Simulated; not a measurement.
# P2Rb2H4O8, PBE: a self-consistent calculation at fixed positions

Program: an electronic-structure code (development build), plane waves with its own PAW datasets. The cell is strained, with displaced atoms. It was generated, and needn't be a real material.

## Input

Lengths are in Å, energies in eV and positions fractional. Keys for the starting density, mixing and convergence are left out.

```yaml
crystal:
  lattice:
    - [6.340129, -0.008756, 4.551219]
    - [0.035425, 6.260783, -0.059871]
    - [-1.667344, -0.053005, 4.606328]
  atoms:
    - { symbol: P, position: [0.235588, 0.751944, 0.297621] }
    - { symbol: P, position: [0.74435, 0.230042, 0.703481] }
    - { symbol: Rb, position: [0.243931, 0.221689, 0.779131] }
    - { symbol: Rb, position: [0.756451, 0.744813, 0.164725] }
    - { symbol: H, position: [0.40961, 0.747412, 0.781464] }
    - { symbol: H, position: [0.594833, 0.255544, 0.201591] }
    - { symbol: O, position: [0.40502, 0.75471, 0.980295] }
    - { symbol: O, position: [0.602619, 0.261851, 0.977691] }
    - { symbol: O, position: [0.341112, 0.736899, 0.518712] }
    - { symbol: O, position: [0.672635, 0.258434, 0.467162] }
    - { symbol: H, position: [0.968342, 0.507371, 0.536384] }
    - { symbol: H, position: [0.005656, 0.013962, 0.497029] }
    - { symbol: O, position: [0.12996, 0.57595, 0.292602] }
    - { symbol: O, position: [0.859493, 0.046858, 0.726247] }
    - { symbol: O, position: [0.85391, 0.469387, 0.696713] }
    - { symbol: O, position: [0.14022, 0.944353, 0.2978] }
kpoints:
  mp_grid: { grid: [3, 3, 4], shift: [0.0, 0.0, 0.5] }
magnetization:
  spin_polarized: false
scf:
  occupations: { method: fermi_dirac }
  lower_state_search: "off"
hamiltonian:
  pseudopotentials: { kind: paw }
  xc: pbe
basis:
  ecutwfc: 420
```

## Result

- Free energy: -12654.8040 eV per cell, -790.9252 eV per atom (its zero depends on the PAW datasets)
- Energy extrapolated to zero smearing: -12654.8040 eV per cell
- Valence electrons: 80
- k-points at the start of the run: 18
- Spin: not polarised

Electrons near each atom are the smooth valence density's integral over a sphere (radii in Å: P 1.39, Rb 1.40, H 0.66, O 0.95). The spheres may overlap, only waves up to 11 Å⁻¹ are summed, and the values aren't ionic charges.

| Atom | Electrons |
|---|---|
| P 1 | 10.62 |
| P 2 | 10.13 |
| Rb 3 | 7.43 |
| Rb 4 | 7.45 |
| H 5 | 1.07 |
| H 6 | 0.78 |
| O 7 | 5.93 |
| O 8 | 6.03 |
| O 9 | 5.89 |
| O 10 | 5.99 |
| H 11 | 0.89 |
| H 12 | 0.61 |
| O 13 | 6.08 |
| O 14 | 5.94 |
| O 15 | 5.88 |
| O 16 | 6.06 |

Long-wave Fourier components of the smooth valence density, as its integral over the cell times exp(-iG·r), in electrons:

| h k l | d, Å | Re | Im |
|---|---|---|---|
| 1 0 0 | 7.511 | 0.57 | 0.93 |
| 0 1 0 | 6.260 | 0.46 | 2.20 |
| 1 1 0 | 4.818 | 15.9 | -1.07 |
| 1 -1 0 | 4.799 | -14.8 | -2.96 |
| 0 0 1 | 4.713 | -3.97 | 1.95 |
| 1 0 1 | 4.594 | -16.4 | 0.63 |
| 0 1 -1 | 3.806 | -16.6 | 0.05 |
| 2 0 0 | 3.755 | -18.7 | -0.21 |
| 1 -1 1 | 3.738 | 3.11 | 1.97 |
| 0 1 1 | 3.726 | 18.6 | 2.11 |
| 1 1 1 | 3.671 | -2.09 | -0.89 |
| 1 0 -1 | 3.578 | -0.16 | 3.38 |
| 2 0 1 | 3.426 | -14.6 | -0.75 |
| 2 1 0 | 3.226 | -13.5 | 0.99 |

This state isn't known to be the ground state.
